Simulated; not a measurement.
# NZnLi, LDA: a self-consistent calculation at fixed positions

Program: an electronic-structure code (development build), plane waves with its own PAW datasets. The cell is strained, with displaced atoms. It was generated, and needn't be a real material.

## Input

Lengths are in Å, energies in eV and positions fractional. Keys for the starting density, mixing and convergence are left out.

```yaml
crystal:
  lattice:
    - [-0.044873, 2.429871, 2.33617]
    - [2.407841, -0.066213, 2.357509]
    - [2.38322, 2.426589, -0.041591]
  atoms:
    - { symbol: "N", position: [0.987618, 0.005387, 0.980071] }
    - { symbol: Zn, position: [0.734161, 0.761902, 0.735716] }
    - { symbol: Li, position: [0.227599, 0.252537, 0.2557] }
kpoints:
  mp_grid: { grid: [6, 6, 6], shift: [0.5, 0.5, 0.5] }
magnetization:
  spin_polarized: false
scf:
  occupations: { method: fermi_dirac }
  lower_state_search: "off"
hamiltonian:
  pseudopotentials: { kind: paw }
  xc: lda
basis:
  ecutwfc: 420
```

## Result

- Free energy: -3822.9430 eV per cell, -1274.3143 eV per atom (its zero depends on the PAW datasets)
- Energy extrapolated to zero smearing: -3822.9429 eV per cell
- Valence electrons: 20
- k-points at the start of the run: 108
- Spin: not polarised

Electrons near each atom are the smooth valence density's integral over a sphere (radii in Å: N 1.02, Zn 1.40, Li 1.40). The spheres may overlap, only waves up to 11 Å⁻¹ are summed, and the values aren't ionic charges.

| Atom | Electrons |
|---|---|
| N 1 | 4.85 |
| Zn 2 | 11.81 |
| Li 3 | 3.86 |

Long-wave Fourier components of the smooth valence density, as the integral over the cell of the density times exp(-iG·r), in electrons:

| h k l | d, Å | Re | Im |
|---|---|---|---|
| 0 1 0 | 2.830 | 3.89 | 6.18 |
| 1 0 0 | 2.797 | 2.71 | 6.51 |
| 0 0 1 | 2.794 | 2.44 | 6.66 |
| 1 1 1 | 2.730 | 3.89 | -5.61 |
| 1 0 1 | 2.460 | -6.28 | -1.02 |
| 0 1 1 | 2.417 | -6.34 | 0.23 |
| 1 1 0 | 2.367 | -6.27 | -0.28 |
| 1 -1 0 | 1.749 | 8.45 | 1.37 |
| 0 1 -1 | 1.728 | 8.33 | -1.13 |
| 1 1 2 | 1.700 | 8.08 | 1.60 |
| 1 0 -1 | 1.699 | 8.23 | 0.22 |
| 2 1 1 | 1.684 | 7.97 | 1.80 |
| 1 2 1 | 1.684 | 8.15 | 0.50 |
| 1 -1 1 | 1.497 | -0.18 | 3.70 |

This state isn't known to be the ground state.
